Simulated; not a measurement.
# PdF6K2, PBE +U: a self-consistent calculation at fixed positions

Program: an electronic-structure code (development build), plane waves with its own PAW datasets. The cell is a known structure type with other elements put in, at an estimated volume. It was generated, and needn't be a real material.

## Input

Lengths are in Å, energies in eV and positions fractional. Keys for the starting density, mixing and convergence are left out.

```yaml
crystal:
  lattice:
    - [0.0, 4.205257, 4.205257]
    - [4.205257, 0.0, 4.205257]
    - [4.205257, 4.205257, 0.0]
  atoms:
    - { symbol: Pd, position: [0.0, 0.0, 0.0] }
    - { symbol: F, position: [0.79, 0.21, 0.21] }
    - { symbol: F, position: [0.21, 0.79, 0.21] }
    - { symbol: F, position: [0.21, 0.79, 0.79] }
    - { symbol: F, position: [0.79, 0.21, 0.79] }
    - { symbol: F, position: [0.21, 0.21, 0.79] }
    - { symbol: F, position: [0.79, 0.79, 0.21] }
    - { symbol: K, position: [0.25, 0.25, 0.25] }
    - { symbol: K, position: [0.75, 0.75, 0.75] }
kpoints:
  mp_grid: { grid: [4, 4, 4], shift: [0.0, 0.0, 0.0] }
magnetization:
  spin_polarized: false
scf:
  occupations: { method: fermi_dirac }
hamiltonian:
  pseudopotentials: { kind: paw }
  xc: pbe
  hubbard:
    projectors: all-electron-ortho-atomic
    sites:
      - { species: Pd, l: d, u_eff: 1.91 }
      - { species: F, l: p, u_eff: 0.0 }
    v: [{ species: [Pd, F], l: [d, p], v: 0.46, r_cut: 2.119 }]
basis:
  ecutwfc: 420
```

## Result

- Free energy: -14898.0417 eV per cell, -1655.3380 eV per atom (its zero depends on the PAW datasets)
- Energy extrapolated to zero smearing: -14898.0417 eV per cell
- Valence electrons: 78
- k-points at the start of the run: 8
- Spin: not polarised

Electrons near each atom are the smooth valence density's integral over a sphere (radii in Å: Pd 1.40, F 0.96, K 1.40). The spheres may overlap, only waves up to 11 Å⁻¹ are summed, and the values aren't ionic charges.

| Atom | Electrons |
|---|---|
| Pd 1 | 20.25 |
| F 2 | 6.81 |
| F 3 | 6.81 |
| F 4 | 6.81 |
| F 5 | 6.81 |
| F 6 | 6.81 |
| F 7 | 6.81 |
| K 8 | 7.80 |
| K 9 | 7.80 |

Long-wave Fourier components of the smooth valence density, as the integral over the cell of the density times exp(-iG·r), in electrons:

| h k l | d, Å | Re | Im |
|---|---|---|---|
| 0 0 1 | 4.856 | 24.2 | 0.00 |
| 0 1 0 | 4.856 | 24.2 | 0.00 |
| 1 0 0 | 4.856 | 24.2 | 0.00 |
| 1 1 1 | 4.856 | 24.2 | 0.00 |
| 0 1 1 | 4.205 | 15.1 | 0.00 |
| 1 0 1 | 4.205 | 15.1 | 0.00 |
| 1 1 0 | 4.205 | 15.1 | 0.00 |
| 0 1 -1 | 2.974 | 13.0 | 0.00 |
| 1 0 -1 | 2.974 | 13.0 | 0.00 |
| 1 1 2 | 2.974 | 13.0 | 0.00 |
| 1 2 1 | 2.974 | 13.0 | 0.00 |
| 1 -1 0 | 2.974 | 13.0 | 0.00 |
| 2 1 1 | 2.974 | 13.0 | 0.00 |
| 0 1 2 | 2.536 | 7.94 | 0.00 |

This state isn't known to be the ground state.
